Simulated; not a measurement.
# Sc8Pt12Si8, revPBE: a self-consistent calculation at fixed positions

Program: an electronic-structure code (development build), plane waves with its own PAW datasets. The cell is strained, with displaced atoms. It was generated, and needn't be a real material.

## Input

Lengths are in Å, energies in eV and positions fractional. Keys for the starting density, mixing and convergence are left out.

```yaml
crystal:
  lattice:
    - [6.357496, 0.044137, -0.058358]
    - [0.023281, 8.758542, 3.733448]
    - [-0.074131, -0.167912, 7.82835]
  atoms:
    - { symbol: Sc, position: [0.388316, 0.166503, 0.414784] }
    - { symbol: Sc, position: [0.419812, 0.157571, 0.912678] }
    - { symbol: Sc, position: [0.610746, 0.849286, 0.080797] }
    - { symbol: Sc, position: [0.586853, 0.827028, 0.584645] }
    - { symbol: Sc, position: [0.87158, 0.336748, 0.324076] }
    - { symbol: Sc, position: [0.903729, 0.307701, 0.853293] }
    - { symbol: Sc, position: [0.103866, 0.663717, 0.170184] }
    - { symbol: Sc, position: [0.12045, 0.670012, 0.655676] }
    - { symbol: Pt, position: [0.19233, 0.3952, 0.067362] }
    - { symbol: Pt, position: [0.172878, 0.416488, 0.516147] }
    - { symbol: Pt, position: [0.821587, 0.568892, 0.479813] }
    - { symbol: Pt, position: [0.82925, 0.592515, 0.956626] }
    - { symbol: Pt, position: [0.685185, 0.081483, 0.233112] }
    - { symbol: Pt, position: [0.684985, 0.105603, 0.70625] }
    - { symbol: Pt, position: [0.293874, 0.917747, 0.280478] }
    - { symbol: Pt, position: [0.30992, 0.920252, 0.773063] }
    - { symbol: Pt, position: [0.022797, 0.998004, 0.989335] }
    - { symbol: Pt, position: [0.996051, 0.019326, 0.480351] }
    - { symbol: Pt, position: [0.503752, 0.496601, 0.253827] }
    - { symbol: Pt, position: [0.482481, 0.5144, 0.753145] }
    - { symbol: Si, position: [0.06199, 0.142311, 0.1618] }
    - { symbol: Si, position: [0.057358, 0.134362, 0.693243] }
    - { symbol: Si, position: [0.939779, 0.8426, 0.351407] }
    - { symbol: Si, position: [0.91471, 0.845178, 0.840749] }
    - { symbol: Si, position: [0.551778, 0.364449, 0.065432] }
    - { symbol: Si, position: [0.55303, 0.34942, 0.582156] }
    - { symbol: Si, position: [0.436203, 0.635173, 0.425324] }
    - { symbol: Si, position: [0.398257, 0.655802, 0.925705] }
kpoints:
  mp_grid: { grid: [3, 2, 3], shift: [0.5, 0.5, 0.0] }
magnetization:
  spin_polarized: false
scf:
  occupations: { method: fermi_dirac }
  lower_state_search: "off"
hamiltonian:
  pseudopotentials: { kind: paw }
  xc: revpbe
basis:
  ecutwfc: 420
```

## Result

- Free energy: -172636.5707 eV per cell, -6165.5918 eV per atom (its zero depends on the PAW datasets)
- Energy extrapolated to zero smearing: -172636.4789 eV per cell
- Valence electrons: 336
- k-points at the start of the run: 9
- Spin: not polarised

Electrons near each atom are the smooth valence density's integral over a sphere (radii in Å: Sc 1.40, Pt 1.40, Si 1.40). The spheres may overlap, only waves up to 11 Å⁻¹ are summed, and the values aren't ionic charges.

| Atom | Electrons |
|---|---|
| Sc 1 | 9.68 |
| Sc 2 | 9.76 |
| Sc 3 | 9.59 |
| Sc 4 | 9.66 |
| Sc 5 | 9.72 |
| Sc 6 | 9.69 |
| Sc 7 | 9.73 |
| Sc 8 | 9.75 |
| Pt 9 | 17.27 |
| Pt 10 | 17.19 |
| Pt 11 | 17.18 |
| Pt 12 | 17.13 |
| Pt 13 | 17.18 |
| Pt 14 | 17.32 |
| Pt 15 | 17.25 |
| Pt 16 | 17.24 |
| Pt 17 | 17.61 |
| Pt 18 | 17.45 |
| Pt 19 | 17.50 |
| Pt 20 | 17.44 |
| Si 21 | 4.31 |
| Si 22 | 4.33 |
| Si 23 | 3.99 |
| Si 24 | 4.00 |
| Si 25 | 4.17 |
| Si 26 | 4.09 |
| Si 27 | 4.09 |
| Si 28 | 3.94 |

Long-wave Fourier components of the smooth valence density, as its integral over the cell times exp(-iG·r), in electrons:

| h k l | d, Å | Re | Im |
|---|---|---|---|
| 0 1 0 | 8.836 | 2.13 | -5.45 |
| 0 0 1 | 7.266 | -3.97 | -4.46 |
| 0 1 1 | 7.045 | -1.80 | 3.69 |
| 1 0 0 | 6.356 | 2.72 | -5.15 |
| 1 1 0 | 5.192 | 7.10 | -2.36 |
| 1 -1 0 | 5.128 | -1.12 | -1.16 |
| 1 0 -1 | 4.838 | 3.15 | 2.29 |
| 0 1 -1 | 4.803 | 7.93 | -0.56 |
| 1 -1 -1 | 4.746 | 4.10 | -0.16 |
| 1 0 1 | 4.732 | -1.51 | -5.42 |
| 1 1 1 | 4.693 | 1.69 | 2.85 |
| 0 2 1 | 4.614 | 6.14 | -2.97 |
| 0 2 0 | 4.418 | 69.0 | -6.39 |
| 0 1 2 | 3.911 | -4.81 | 5.69 |

This state isn't known to be the ground state.
